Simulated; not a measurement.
# P6Sr2, PBE: a self-consistent calculation at fixed positions

Program: an electronic-structure code (development build), plane waves with its own PAW datasets. The cell is strained, with displaced atoms. It was generated, and needn't be a real material.

## Input

Lengths are in Å, energies in eV and positions fractional. Keys for the starting density, mixing and convergence are left out.

```yaml
crystal:
  lattice:
    - [4.576915, 3.660928, -0.04323]
    - [4.54376, -3.61908, -0.238543]
    - [2.404945, -0.129592, -5.182635]
  atoms:
    - { symbol: P, position: [0.994926, 0.026142, 0.684379] }
    - { symbol: P, position: [0.009985, 0.981592, 0.2816] }
    - { symbol: Sr, position: [0.338817, 0.316666, 0.879262] }
    - { symbol: Sr, position: [0.65683, 0.650605, 0.164014] }
    - { symbol: P, position: [0.392196, 0.873648, 0.696269] }
    - { symbol: P, position: [0.124502, 0.59485, 0.316391] }
    - { symbol: P, position: [0.581049, 0.147694, 0.297721] }
    - { symbol: P, position: [0.884981, 0.409042, 0.664542] }
kpoints:
  mp_grid: { grid: [3, 4, 4], shift: [0.5, 0.5, 0.0] }
magnetization:
  spin_polarized: false
scf:
  occupations: { method: fermi_dirac }
  lower_state_search: "off"
hamiltonian:
  pseudopotentials: { kind: paw }
  xc: pbe
basis:
  ecutwfc: 420
```

## Result

- Free energy: -11626.8619 eV per cell, -1453.3577 eV per atom (its zero depends on the PAW datasets)
- Energy extrapolated to zero smearing: -11626.8458 eV per cell
- Valence electrons: 50
- k-points at the start of the run: 24
- Spin: not polarised

Electrons near each atom are the smooth valence density's integral over a sphere (radii in Å: P 1.39, Sr 1.40). The spheres may overlap, only waves up to 11 Å⁻¹ are summed, and the values aren't ionic charges.

| Atom | Electrons |
|---|---|
| P 1 | 4.69 |
| P 2 | 4.64 |
| Sr 3 | 8.13 |
| Sr 4 | 8.11 |
| P 5 | 4.54 |
| P 6 | 4.90 |
| P 7 | 4.52 |
| P 8 | 4.89 |

Long-wave Fourier components of the smooth valence density, as its integral over the cell times exp(-iG·r), in electrons:

| h k l | d, Å | Re | Im |
|---|---|---|---|
| 1 0 0 | 5.515 | -1.61 | -0.92 |
| 0 1 0 | 5.342 | -1.54 | -1.20 |
| 0 0 1 | 5.100 | 1.54 | -1.69 |
| 0 1 1 | 4.521 | 3.62 | 0.28 |
| 1 0 1 | 4.358 | 1.13 | -0.38 |
| 1 1 1 | 4.248 | -2.16 | 0.49 |
| 1 1 0 | 4.076 | -1.98 | -0.84 |
| 1 -1 0 | 3.636 | 6.35 | -1.64 |
| 1 0 -1 | 3.333 | -11.2 | -1.65 |
| 0 1 -1 | 3.194 | -9.37 | -2.28 |
| 1 -1 -1 | 3.040 | 8.39 | 0.47 |
| 1 -1 1 | 2.887 | 6.37 | -1.36 |
| 1 1 2 | 2.800 | -12.4 | 0.32 |
| 2 1 1 | 2.799 | 4.51 | -0.35 |

This state isn't known to be the ground state.
